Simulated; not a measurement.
# Cu3VSe3, PBE with spin-orbit coupling: a self-consistent calculation at fixed positions

Program: an electronic-structure code (development build), plane waves with its own PAW datasets. The cell is a crystal's, with a point defect. It was generated, and needn't be a real material.

## Input

Lengths are in Å, energies in eV and positions fractional. Keys for the starting density, mixing and convergence are left out.

```yaml
crystal:
  lattice:
    - [5.755033, 0.14366, 0.097883]
    - [0.14366, 5.591236, 0.116854]
    - [0.097883, 0.116854, 5.581598]
  atoms:
    - { symbol: Cu, position: [0.010049, 0.508328, 0.500814] }
    - { symbol: Cu, position: [0.493255, 0.022609, 0.51751] }
    - { symbol: Cu, position: [0.449622, 0.465484, 0.039962] }
    - { symbol: V, position: [0.469745, 0.49397, 0.496414] }
    - { symbol: Se, position: [0.254337, 0.250867, 0.225381] }
    - { symbol: Se, position: [0.761333, 0.752258, 0.26217] }
    - { symbol: Se, position: [0.73085, 0.243474, 0.706155] }
kpoints:
  mp_grid: { grid: [3, 3, 3], shift: [0.0, 0.5, 0.5] }
magnetization:
  noncollinear: true
  spin_orbit: true
scf:
  occupations: { method: gaussian, width: 0.2742 }
hamiltonian:
  pseudopotentials: { kind: paw_fr }
  xc: pbe
basis:
  ecutwfc: 420
```

## Result

- Free energy: -39195.2571 eV per cell, -5599.3224 eV per atom (its zero depends on the PAW datasets)
- Energy extrapolated to zero smearing: -39195.1883 eV per cell
- Valence electrons: 118
- k-points at the start of the run: 14
- Spin: spinor wavefunctions, with every site's spin moment under 0.01 μB

Electrons near each atom are the smooth valence density's integral over a sphere (radii in Å: Cu 1.40, V 1.40, Se 1.40). The spheres may overlap, only waves up to 11 Å⁻¹ are summed, and the values aren't ionic charges.

| Atom | Electrons |
|---|---|
| Cu 1 | 18.49 |
| Cu 2 | 18.60 |
| Cu 3 | 18.94 |
| V 4 | 12.21 |
| Se 5 | 15.59 |
| Se 6 | 14.98 |
| Se 7 | 15.20 |

Long-wave Fourier components of the smooth valence density, as its integral over the cell times exp(-iG·r), in electrons:

| h k l | d, Å | Re | Im |
|---|---|---|---|
| 1 0 0 | 5.747 | -28.7 | 4.67 |
| 0 1 0 | 5.582 | -27.6 | -19.8 |
| 0 0 1 | 5.576 | -31.7 | -17.0 |
| 1 1 0 | 4.107 | -21.5 | 17.7 |
| 1 0 1 | 4.069 | -18.2 | -7.33 |
| 0 1 1 | 4.027 | 6.36 | 5.24 |
| 1 0 -1 | 3.938 | 8.12 | -8.00 |
| 1 -1 0 | 3.909 | 6.31 | -1.73 |
| 0 1 -1 | 3.867 | -16.8 | -7.18 |
| 1 1 1 | 3.395 | 31.6 | 30.7 |
| 1 1 -1 | 3.226 | 28.4 | -26.5 |
| 1 -1 -1 | 3.210 | 38.7 | 42.0 |
| 1 -1 1 | 3.192 | 39.9 | -35.8 |
| 2 0 0 | 2.873 | 16.0 | 10.2 |

A later search on this cell and these settings reached a state 8.4 meV per atom lower, so the state above isn't the ground state.
